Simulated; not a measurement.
# Si2DyRh3Ni2Bi4, r2SCAN: a self-consistent calculation at fixed positions

Program: an electronic-structure code (development build), plane waves with its own PAW datasets. The cell is a stack of two films. It was generated, and needn't be a real material.

## Input

Lengths are in Å, energies in eV and positions fractional. Keys for the starting density, mixing and convergence are left out.

```yaml
crystal:
  lattice:
    - [3.726751, 0.039548, 0.036737]
    - [-0.057369, -5.663857, -0.058201]
    - [0.113618, 0.124086, 11.967428]
  atoms:
    - { symbol: Si, position: [0.451355, 0.595771, 0.352554] }
    - { symbol: Si, position: [0.446538, 0.587869, 0.09591] }
    - { symbol: Dy, position: [0.41859, 0.074258, 0.21397] }
    - { symbol: Rh, position: [0.962533, 0.324785, 0.036685] }
    - { symbol: Rh, position: [0.968923, 0.814409, 0.037604] }
    - { symbol: Rh, position: [0.956504, 0.602643, 0.232098] }
    - { symbol: Ni, position: [0.42902, 0.540099, 0.62357] }
    - { symbol: Ni, position: [0.982104, 0.269835, 0.681803] }
    - { symbol: Bi, position: [0.404762, 0.349869, 0.837555] }
    - { symbol: Bi, position: [0.912519, 0.571351, 0.479927] }
    - { symbol: Bi, position: [0.401344, 0.105845, 0.557604] }
    - { symbol: Bi, position: [0.977385, 0.803967, 0.780336] }
kpoints:
  mp_grid: { grid: [5, 3, 2], shift: [0.0, 0.5, 0.0] }
magnetization:
  spin_polarized: false
scf:
  occupations: { method: fermi_dirac }
  lower_state_search: standard
hamiltonian:
  pseudopotentials: { kind: paw }
  xc: r2scan
basis:
  ecutwfc: 500
```

## Result

- Free energy: -92470.8415 eV per cell, -7705.9035 eV per atom (its zero depends on the PAW datasets)
- Energy extrapolated to zero smearing: -92470.5746 eV per cell
- Valence electrons: 175
- k-points at the start of the run: 16
- Spin: not polarised

Electrons near each atom are the smooth valence density's integral over a sphere (radii in Å: Si 1.40, Dy 1.40, Rh 1.40, Ni 1.38, Bi 1.40). The spheres may overlap, only waves up to 11 Å⁻¹ are summed, and the values aren't ionic charges.

| Atom | Electrons |
|---|---|
| Si 1 | 3.86 |
| Si 2 | 3.83 |
| Dy 3 | 17.75 |
| Rh 4 | 16.26 |
| Rh 5 | 16.32 |
| Rh 6 | 16.60 |
| Ni 7 | 17.87 |
| Ni 8 | 17.99 |
| Bi 9 | 12.88 |
| Bi 10 | 13.21 |
| Bi 11 | 12.98 |
| Bi 12 | 12.78 |

Long-wave Fourier components of the smooth valence density, as its integral over the cell times exp(-iG·r), in electrons:

| h k l | d, Å | Re | Im |
|---|---|---|---|
| 0 0 1 | 11.964 | 1.81 | 10.1 |
| 0 0 2 | 5.982 | -9.52 | -43.2 |
| 0 1 0 | 5.662 | -24.7 | -8.16 |
| 0 1 -1 | 5.159 | -4.09 | 12.7 |
| 0 1 1 | 5.078 | 27.4 | -7.53 |
| 0 1 -2 | 4.154 | 5.29 | 1.88 |
| 0 1 2 | 4.071 | -15.3 | 4.27 |
| 0 0 3 | 3.988 | 2.94 | 8.79 |
| 1 0 0 | 3.726 | 24.0 | -8.88 |
| 1 0 1 | 3.576 | 27.5 | 4.95 |
| 1 0 -1 | 3.538 | 16.0 | 5.65 |
| 0 1 -3 | 3.292 | -15.9 | -6.30 |
| 0 1 3 | 3.230 | -3.38 | -8.40 |
| 1 0 2 | 3.190 | 1.60 | 5.44 |

This state isn't known to be the ground state.
